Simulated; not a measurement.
# Se2Cu3Cl2O6, PBE +U: a self-consistent calculation at fixed positions

Program: an electronic-structure code (development build), plane waves with its own PAW datasets. The cell is strained, with displaced atoms. It was generated, and needn't be a real material.

## Input

Lengths are in Å, energies in eV and positions fractional. Keys for the starting density, mixing and convergence are left out.

```yaml
crystal:
  lattice:
    - [4.47895, 3.122201, 0.019473]
    - [4.514642, -3.173491, -0.001893]
    - [2.626301, -0.039507, -7.111488]
  atoms:
    - { symbol: Se, position: [0.84002, 0.843822, 0.736785] }
    - { symbol: Se, position: [0.154377, 0.159334, 0.265233] }
    - { symbol: Cu, position: [0.005252, 0.997624, 0.99557] }
    - { symbol: Cu, position: [0.429445, 0.433396, 0.823838] }
    - { symbol: Cu, position: [0.57037, 0.568667, 0.175189] }
    - { symbol: Cl, position: [0.290134, 0.29484, 0.630426] }
    - { symbol: Cl, position: [0.706266, 0.710643, 0.373022] }
    - { symbol: O, position: [0.733764, 0.103545, 0.852578] }
    - { symbol: O, position: [0.885984, 0.270322, 0.151058] }
    - { symbol: O, position: [0.269359, 0.89072, 0.152281] }
    - { symbol: O, position: [0.1139, 0.726541, 0.84859] }
    - { symbol: O, position: [0.349689, 0.350024, 0.133426] }
    - { symbol: O, position: [0.653348, 0.648554, 0.868166] }
  symmetry: { detect: false, time_reversal: true }
kpoints:
  mp_grid: { grid: [4, 4, 3], shift: [0.0, 0.0, 0.5] }
magnetization:
  spin_polarized: true
scf:
  occupations: { method: fermi_dirac }
  lower_state_search: "off"
hamiltonian:
  pseudopotentials: { kind: paw }
  xc: pbe
  hubbard:
    projectors: all-electron-ortho-atomic
    sites: [{ species: Cu, l: d, u_eff: 6.83 }]
basis:
  ecutwfc: 420
```

## Result

- Free energy: -36367.1157 eV per cell, -2797.4704 eV per atom (its zero depends on the PAW datasets)
- Energy extrapolated to zero smearing: -36367.1150 eV per cell
- Valence electrons: 139
- k-points at the start of the run: 26
- Spin: collinear
- Total spin moment of the cell: about 1.0 μB

Electrons near each atom are the smooth valence density's integral over a sphere (radii in Å: Se 1.40, Cu 1.40, Cl 1.28, O 0.95). The spheres may overlap, only waves up to 11 Å⁻¹ are summed, and the values aren't ionic charges. The spin moments are the program's own, from other spheres that don't overlap.

| Atom | Electrons | Spin moment, μB |
|---|---|---|
| Se 1 | 16.57 | 0.00 |
| Se 2 | 16.47 | 0.00 |
| Cu 3 | 18.92 | -0.62 |
| Cu 4 | 18.67 | 0.65 |
| Cu 5 | 18.68 | 0.66 |
| Cl 6 | 6.21 | 0.07 |
| Cl 7 | 6.20 | 0.07 |
| O 8 | 5.78 | 0.01 |
| O 9 | 5.76 | 0.02 |
| O 10 | 5.75 | 0.01 |
| O 11 | 5.76 | 0.01 |
| O 12 | 5.78 | 0.02 |
| O 13 | 5.79 | 0.02 |

Long-wave Fourier components of the smooth valence density, as its integral over the cell times exp(-iG·r), in electrons:

| h k l | d, Å | Re | Im |
|---|---|---|---|
| 0 0 1 | 7.117 | 43.7 | 0.50 |
| 0 1 0 | 5.067 | -1.57 | 0.47 |
| 1 0 0 | 5.027 | -1.14 | -0.28 |
| 0 1 1 | 4.617 | -8.13 | 0.74 |
| 1 0 1 | 4.557 | -7.16 | 0.06 |
| 1 1 1 | 4.347 | -18.9 | 0.07 |
| 1 1 0 | 4.221 | 26.4 | -0.32 |
| 0 1 -1 | 3.767 | 14.1 | 0.06 |
| 1 0 -1 | 3.767 | 13.4 | -0.53 |
| 0 0 2 | 3.558 | -33.3 | 1.14 |
| 1 1 2 | 3.348 | -7.13 | 0.32 |
| 0 1 2 | 3.255 | 12.9 | 1.42 |
| 1 0 2 | 3.224 | 13.1 | 1.05 |
| 1 1 -1 | 3.181 | 81.2 | -0.30 |

This state isn't known to be the ground state.
